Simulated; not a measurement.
# Re2Co2Si2, LDA +U with spin-orbit coupling: a self-consistent calculation at fixed positions

Program: an electronic-structure code (development build), plane waves with its own PAW datasets. The cell is a known structure type with other elements put in, at an estimated volume. It was generated, and needn't be a real material.

## Input

Lengths are in Å, energies in eV and positions fractional. Keys for the starting density, mixing and convergence are left out.

```yaml
crystal:
  lattice:
    - [3.015922, 0.0, 0.0]
    - [0.0, 3.015922, 0.0]
    - [0.0, 0.0, 7.604481]
  atoms:
    - { symbol: Re, position: [0.75, 0.75, 0.73063], spin: 2, spin_axis: [0.0, 0.0, 1.0] }
    - { symbol: Re, position: [0.25, 0.25, 0.26937], spin: 2, spin_axis: [0.0, 0.0, 1.0] }
    - { symbol: Co, position: [0.25, 0.25, 0.9146], spin: 3, spin_axis: [0.0, 0.0, 1.0] }
    - { symbol: Co, position: [0.75, 0.75, 0.0854], spin: 3, spin_axis: [0.0, 0.0, 1.0] }
    - { symbol: Si, position: [0.75, 0.75, 0.4152] }
    - { symbol: Si, position: [0.25, 0.25, 0.5848] }
kpoints:
  mp_grid: { grid: [6, 6, 3], shift: [0.0, 0.0, 0.5] }
magnetization:
  noncollinear: true
  spin_orbit: true
scf:
  occupations: { method: gaussian, width: 0.0554 }
hamiltonian:
  pseudopotentials: { kind: paw_fr }
  xc: lda
  hubbard:
    projectors: all-electron-ortho-atomic
    sites: [{ species: Co, l: d, u_eff: 4.58 }]
basis:
  ecutwfc: 420
```

## Result

- Free energy: -32604.6747 eV per cell, -5434.1125 eV per atom (its zero depends on the PAW datasets)
- Energy extrapolated to zero smearing: -32604.6725 eV per cell
- Valence electrons: 72
- k-points at the start of the run: 108 (the crystal's symmetry wasn't imposed)
- Spin: spinor wavefunctions
- Total spin moment of the cell: about (0.0, 0.0, 3.8) μB

Electrons near each atom are the smooth valence density's integral over a sphere (radii in Å: Re 1.40, Co 1.39, Si 1.40). The spheres may overlap, only waves up to 11 Å⁻¹ are summed, and the values aren't ionic charges. The spin moments are the program's own, under a smooth weight round each atom that overlaps its neighbours', so an atom can show some of a neighbour's spin and they needn't add up to the total.

| Atom | Electrons | Spin moment (x, y, z), μB |
|---|---|---|
| Re 1 | 14.38 | 0.00, 0.00, 0.14 |
| Re 2 | 14.38 | 0.00, 0.00, 0.14 |
| Co 3 | 17.19 | 0.00, 0.00, 1.69 |
| Co 4 | 17.19 | 0.00, 0.00, 1.69 |
| Si 5 | 4.70 | 0.00, 0.00, 0.03 |
| Si 6 | 4.70 | 0.00, 0.00, 0.03 |

Eigenvalues of the Hubbard occupation matrices (spin and orbital together):

- Co 3 3d: 0.13 0.30 0.81 0.86 0.90 0.94 0.94 0.95 0.95 0.99
- Co 4 3d: 0.13 0.30 0.81 0.86 0.90 0.94 0.94 0.95 0.95 0.99

Long-wave Fourier components of the smooth valence density, as its integral over the cell times exp(-iG·r), in electrons:

| h k l | d, Å | Re | Im |
|---|---|---|---|
| 0 0 1 | 7.604 | 18.7 | 0.00 |
| 0 0 2 | 3.802 | -4.68 | 0.00 |
| 0 1 1 | 2.804 | -1.86 | 0.00 |
| 0 1 -1 | 2.804 | 1.86 | 0.00 |
| 1 0 1 | 2.804 | -1.84 | 0.00 |
| 1 0 -1 | 2.804 | 1.84 | 0.00 |
| 0 0 3 | 2.535 | 4.17 | 0.00 |
| 0 1 2 | 2.363 | 21.5 | 0.00 |
| 0 1 -2 | 2.363 | -21.5 | 0.00 |
| 1 0 2 | 2.363 | 21.5 | 0.00 |
| 1 0 -2 | 2.363 | -21.5 | 0.00 |
| 1 1 0 | 2.133 | -30.9 | 0.00 |
| 1 -1 0 | 2.133 | 30.9 | 0.00 |
| 1 1 1 | 2.053 | -15.4 | 0.00 |

This state isn't known to be the ground state.
